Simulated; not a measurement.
# Pd3Pb3, r2SCAN: a self-consistent calculation at fixed positions

Program: an electronic-structure code (development build), plane waves with its own PAW datasets. The cell is a known structure type with other elements put in, at an estimated volume. It was generated, and needn't be a real material.

## Input

Lengths are in Å, energies in eV and positions fractional. Keys for the starting density, mixing and convergence are left out.

```yaml
crystal:
  lattice:
    - [2.85664755, 4.94785641, 0.0]
    - [-2.85664755, 4.94785641, 0.0]
    - [0.0, 0.0, 4.45552523]
  atoms:
    - { symbol: Pd, position: [0.5, 0.5, 0.0] }
    - { symbol: Pd, position: [0.5, 0.0, 0.0] }
    - { symbol: Pd, position: [0.0, 0.5, 0.0] }
    - { symbol: Pb, position: [0.3333, 0.3334, 0.5] }
    - { symbol: Pb, position: [0.6666, 0.6667, 0.5] }
    - { symbol: Pb, position: [0.0, 0.0, 0.0] }
kpoints:
  mp_grid: { grid: [4, 4, 4], shift: [0.0, 0.0, 0.0] }
magnetization:
  spin_polarized: false
scf:
  occupations: { method: fermi_dirac }
  lower_state_search: "off"
hamiltonian:
  pseudopotentials: { kind: paw }
  xc: r2scan
basis:
  ecutwfc: 500
```

## Result

- Free energy: -56721.0063 eV per cell, -9453.5010 eV per atom (its zero depends on the PAW datasets)
- Energy extrapolated to zero smearing: -56720.9672 eV per cell
- Valence electrons: 96
- k-points at the start of the run: 21
- Spin: not polarised

Electrons near each atom are the smooth valence density's integral over a sphere (radii in Å: Pd 1.40, Pb 1.40). The spheres may overlap, only waves up to 11 Å⁻¹ are summed, and the values aren't ionic charges.

| Atom | Electrons |
|---|---|
| Pd 1 | 17.48 |
| Pd 2 | 17.48 |
| Pd 3 | 17.48 |
| Pb 4 | 12.18 |
| Pb 5 | 12.18 |
| Pb 6 | 12.05 |

Long-wave Fourier components of the smooth valence density, as the integral over the cell of the density times exp(-iG·r), in electrons:

| h k l | d, Å | Re | Im |
|---|---|---|---|
| 0 1 0 | 4.948 | -15.3 | 0.00 |
| 1 0 0 | 4.948 | -15.3 | 0.00 |
| 1 1 0 | 4.948 | -15.3 | 0.00 |
| 0 0 1 | 4.455 | 33.8 | 0.00 |
| 0 1 1 | 3.311 | 3.92 | 0.00 |
| 0 1 -1 | 3.311 | 3.92 | 0.00 |
| 1 0 1 | 3.311 | 3.92 | 0.00 |
| 1 0 -1 | 3.311 | 3.92 | 0.00 |
| 1 1 1 | 3.311 | 3.91 | 0.00 |
| 1 1 -1 | 3.311 | 3.91 | 0.00 |
| 1 -1 0 | 2.857 | 9.96 | 0.01 |
| 1 2 0 | 2.857 | 9.96 | 0.00 |
| 2 1 0 | 2.857 | 9.96 | 0.00 |
| 0 2 0 | 2.474 | 29.2 | 0.00 |

This state isn't known to be the ground state.
